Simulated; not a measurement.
# Hg4Mn2, a composed functional +U: a self-consistent calculation at fixed positions

Program: an electronic-structure code (development build), plane waves with its own PAW datasets. The cell is a known structure type with other elements put in, at an estimated volume. It was generated, and needn't be a real material.

## Input

Lengths are in Å, energies in eV and positions fractional. Keys for the starting density, mixing and convergence are left out.

```yaml
crystal:
  lattice:
    - [0.0, 4.248378, 4.248378]
    - [4.248378, 0.0, 4.248378]
    - [4.248378, 4.248378, 0.0]
  atoms:
    - { symbol: Hg, position: [0.625, 0.625, 0.625], spin: 0.0 }
    - { symbol: Hg, position: [0.125, 0.625, 0.625], spin: 0.0 }
    - { symbol: Hg, position: [0.625, 0.625, 0.125], spin: 0.0 }
    - { symbol: Hg, position: [0.625, 0.125, 0.625], spin: 0.0 }
    - { symbol: Mn, position: [0.0, 0.0, 0.0], spin: 4.5 }
    - { symbol: Mn, position: [0.25, 0.25, 0.25], spin: -4.5 }
kpoints:
  mp_grid: { grid: [4, 4, 4], shift: [0.0, 0.0, 0.0] }
magnetization:
  spin_polarized: true
scf:
  occupations: { method: fermi_dirac }
hamiltonian:
  pseudopotentials: { kind: paw }
  xc: { exchange: { rpbe: 0.55, rpw86: 0.45 }, correlation: pbe }
  hubbard:
    projectors: all-electron-ortho-atomic
    sites: [{ species: Mn, l: d, u_eff: 3.55 }]
basis:
  ecutwfc: 420
```

## Result

- Free energy: -63251.6882 eV per cell, -10541.9480 eV per atom (its zero depends on the PAW datasets)
- Energy extrapolated to zero smearing: -63251.6265 eV per cell
- Valence electrons: 110
- k-points at the start of the run: 8
- Spin: collinear
- Total spin moment of the cell: about 0.0 μB

Electrons near each atom are the smooth valence density's integral over a sphere (radii in Å: Hg 1.40, Mn 1.40). The spheres may overlap, only waves up to 11 Å⁻¹ are summed, and the values aren't ionic charges. The spin moments are the program's own, from other spheres that don't overlap.

| Atom | Electrons | Spin moment, μB |
|---|---|---|
| Hg 1 | 18.58 | 0.00 |
| Hg 2 | 18.58 | 0.00 |
| Hg 3 | 18.58 | 0.00 |
| Hg 4 | 18.58 | 0.00 |
| Mn 5 | 13.50 | 4.99 |
| Mn 6 | 13.50 | -4.99 |

Long-wave Fourier components of the smooth valence density, as its integral over the cell times exp(-iG·r), in electrons:

| h k l | d, Å | Re | Im |
|---|---|---|---|
| 0 0 1 | 4.906 | -10.8 | 10.8 |
| 0 1 0 | 4.906 | -10.8 | 10.8 |
| 1 0 0 | 4.906 | -10.8 | 10.8 |
| 1 1 1 | 4.906 | -10.8 | -10.8 |
| 0 1 -1 | 3.004 | 20.4 | 0.00 |
| 1 0 -1 | 3.004 | 20.4 | 0.00 |
| 1 1 2 | 3.004 | 20.4 | 0.00 |
| 1 2 1 | 3.004 | 20.4 | 0.00 |
| 1 -1 0 | 3.004 | 20.4 | 0.00 |
| 2 1 1 | 3.004 | 20.4 | 0.00 |
| 0 1 2 | 2.562 | 24.4 | 24.4 |
| 0 2 1 | 2.562 | 24.4 | 24.4 |
| 1 0 2 | 2.562 | 24.4 | 24.4 |
| 1 1 -1 | 2.562 | 24.4 | -24.4 |

This state isn't known to be the ground state.
